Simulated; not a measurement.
# Fe4Na4O8, PBE +U: a self-consistent calculation at fixed positions

Program: an electronic-structure code (development build), plane waves with its own PAW datasets. The cell matches entry 1009034 of the Crystallography Open Database, at 0.978 times its volume per atom.

## Input

Lengths are in Å, energies in eV and positions fractional. Keys for the starting density, mixing and convergence are left out.

```yaml
crystal:
  lattice:
    - [5.62987312, 0.0, 0.0]
    - [0.0, 7.08299975, 0.0]
    - [0.0, 0.0, 5.33706413]
  atoms:
    - { symbol: Fe, position: [0.075, 0.128, 0.0], spin: 4.0 }
    - { symbol: Fe, position: [0.925, 0.872, 0.5], spin: -4.0 }
    - { symbol: Fe, position: [0.425, 0.628, 0.5], spin: 4.0 }
    - { symbol: Fe, position: [0.575, 0.372, 0.0], spin: -4.0 }
    - { symbol: Na, position: [0.4, 0.135, 0.5] }
    - { symbol: Na, position: [0.6, 0.865, 0.0] }
    - { symbol: Na, position: [0.1, 0.635, 0.0] }
    - { symbol: Na, position: [0.9, 0.365, 0.5] }
    - { symbol: O, position: [0.05, 0.1, 0.33] }
    - { symbol: O, position: [0.95, 0.9, 0.83] }
    - { symbol: O, position: [0.45, 0.6, 0.83] }
    - { symbol: O, position: [0.55, 0.4, 0.33] }
    - { symbol: O, position: [0.38, 0.125, 0.9] }
    - { symbol: O, position: [0.62, 0.875, 0.4] }
    - { symbol: O, position: [0.12, 0.625, 0.4] }
    - { symbol: O, position: [0.88, 0.375, 0.9] }
kpoints:
  mp_grid: { grid: [3, 3, 4], shift: [0.5, 0.5, 0.5] }
magnetization:
  spin_polarized: true
scf:
  occupations: { method: methfessel_paxton, width: 0.0259 }
hamiltonian:
  pseudopotentials: { kind: paw }
  xc: pbe
  hubbard:
    projectors: all-electron-ortho-atomic
    sites: [{ species: Fe, l: d, u_eff: 3.24 }]
basis:
  ecutwfc: 420
```

## Result

- Free energy: -28403.3617 eV per cell, -1775.2101 eV per atom (its zero depends on the PAW datasets)
- Energy extrapolated to zero smearing: -28403.3617 eV per cell
- Valence electrons: 148
- k-points at the start of the run: 12
- Spin: collinear
- Total spin moment of the cell: about 0.0 μB

Electrons near each atom are the smooth valence density's integral over a sphere (radii in Å: Fe 1.40, Na 1.40, O 0.95). The spheres may overlap, only waves up to 11 Å⁻¹ are summed, and the values aren't ionic charges. The spin moments are the program's own, from other spheres that don't overlap.

| Atom | Electrons | Spin moment, μB |
|---|---|---|
| Fe 1 | 16.21 | 3.44 |
| Fe 2 | 16.21 | -3.44 |
| Fe 3 | 16.21 | 3.44 |
| Fe 4 | 16.21 | -3.44 |
| Na 5 | 8.62 | 0.00 |
| Na 6 | 8.62 | 0.00 |
| Na 7 | 8.62 | 0.00 |
| Na 8 | 8.62 | 0.00 |
| O 9 | 5.73 | 0.07 |
| O 10 | 5.73 | -0.07 |
| O 11 | 5.73 | 0.07 |
| O 12 | 5.73 | -0.07 |
| O 13 | 5.69 | 0.10 |
| O 14 | 5.69 | -0.10 |
| O 15 | 5.69 | 0.10 |
| O 16 | 5.69 | -0.10 |

Long-wave Fourier components of the smooth valence density, as its integral over the cell times exp(-iG·r), in electrons:

| h k l | d, Å | Re | Im |
|---|---|---|---|
| 1 1 0 | 4.407 | 21.7 | 0.00 |
| 1 -1 0 | 4.407 | 21.7 | 0.00 |
| 0 1 1 | 4.263 | -2.17 | -21.1 |
| 0 1 -1 | 4.263 | 2.17 | -21.1 |
| 0 2 0 | 3.542 | 0.86 | 0.00 |
| 1 1 1 | 3.398 | 1.28 | -9.39 |
| 1 1 -1 | 3.398 | -1.28 | -9.39 |
| 1 -1 1 | 3.398 | 1.28 | -9.39 |
| 1 -1 -1 | 3.398 | -1.28 | -9.39 |
| 1 2 0 | 2.998 | -53.8 | 0.00 |
| 1 -2 0 | 2.998 | 53.8 | 0.00 |
| 2 0 0 | 2.815 | 48.6 | 0.00 |
| 0 0 2 | 2.668 | 63.2 | 30.0 |
| 2 1 0 | 2.616 | -0.06 | 0.00 |

This state isn't known to be the ground state.
